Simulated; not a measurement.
# NaWO3CdNi3N, r2SCAN: a self-consistent calculation at fixed positions

Program: an electronic-structure code (development build), plane waves with its own PAW datasets. The cell is a stack of two films. It was generated, and needn't be a real material.

## Input

Lengths are in Å, energies in eV and positions fractional. Keys for the starting density, mixing and convergence are left out.

```yaml
crystal:
  lattice:
    - [3.879295, -0.070224, 0.116362]
    - [0.070224, -4.014313, 0.001829]
    - [0.241035, -0.003789, 8.017672]
  atoms:
    - { symbol: Na, position: [0.476694, 0.702275, 0.350118] }
    - { symbol: W, position: [0.980701, 0.182123, 0.132591] }
    - { symbol: O, position: [0.968242, 0.182105, 0.370489] }
    - { symbol: O, position: [0.484508, 0.205367, 0.11845] }
    - { symbol: O, position: [0.003507, 0.648627, 0.118556] }
    - { symbol: Cd, position: [0.076771, 0.681834, 0.863921] }
    - { symbol: Ni, position: [0.038099, 0.183804, 0.608347] }
    - { symbol: Ni, position: [0.539368, 0.174782, 0.864511] }
    - { symbol: Ni, position: [0.550955, 0.67886, 0.624398] }
    - { symbol: "N", position: [0.535404, 0.179434, 0.618388] }
kpoints:
  mp_grid: { grid: [5, 5, 3], shift: [0.5, 0.0, 0.5] }
magnetization:
  spin_polarized: false
scf:
  occupations: { method: fermi_dirac }
  lower_state_search: "off"
hamiltonian:
  pseudopotentials: { kind: paw }
  xc: r2scan
basis:
  ecutwfc: 500
```

## Result

- Free energy: -39779.5581 eV per cell, -3977.9558 eV per atom (its zero depends on the PAW datasets)
- Energy extrapolated to zero smearing: -39779.4746 eV per cell
- Valence electrons: 120
- k-points at the start of the run: 38
- Spin: not polarised

Electrons near each atom are the smooth valence density's integral over a sphere (radii in Å: Na 1.40, W 1.40, O 0.95, Cd 1.40, Ni 1.38, N 1.02). The spheres may overlap, only waves up to 11 Å⁻¹ are summed, and the values aren't ionic charges.

| Atom | Electrons |
|---|---|
| Na 1 | 8.38 |
| W 2 | 13.13 |
| O 3 | 5.70 |
| O 4 | 5.84 |
| O 5 | 5.85 |
| Cd 6 | 18.99 |
| Ni 7 | 17.95 |
| Ni 8 | 17.78 |
| Ni 9 | 17.75 |
| N 10 | 4.86 |

Long-wave Fourier components of the smooth valence density, as its integral over the cell times exp(-iG·r), in electrons:

| h k l | d, Å | Re | Im |
|---|---|---|---|
| 0 0 1 | 8.007 | 2.48 | 25.2 |
| 0 1 0 | 4.012 | 3.84 | -9.92 |
| 0 0 2 | 4.003 | -3.27 | -10.7 |
| 1 0 0 | 3.872 | 2.41 | -1.03 |
| 0 1 -1 | 3.588 | 3.25 | -2.24 |
| 0 1 1 | 3.586 | -2.98 | -3.54 |
| 1 0 1 | 3.571 | 8.55 | -11.3 |
| 1 0 -1 | 3.407 | 5.99 | 4.83 |
| 1 0 2 | 2.871 | 8.35 | -6.92 |
| 1 1 0 | 2.837 | 5.84 | -4.90 |
| 0 1 -2 | 2.835 | 12.6 | -2.36 |
| 0 1 2 | 2.833 | -10.0 | -5.44 |
| 1 -1 0 | 2.738 | -2.95 | 8.93 |
| 1 1 1 | 2.712 | -17.8 | 37.2 |

This state isn't known to be the ground state.
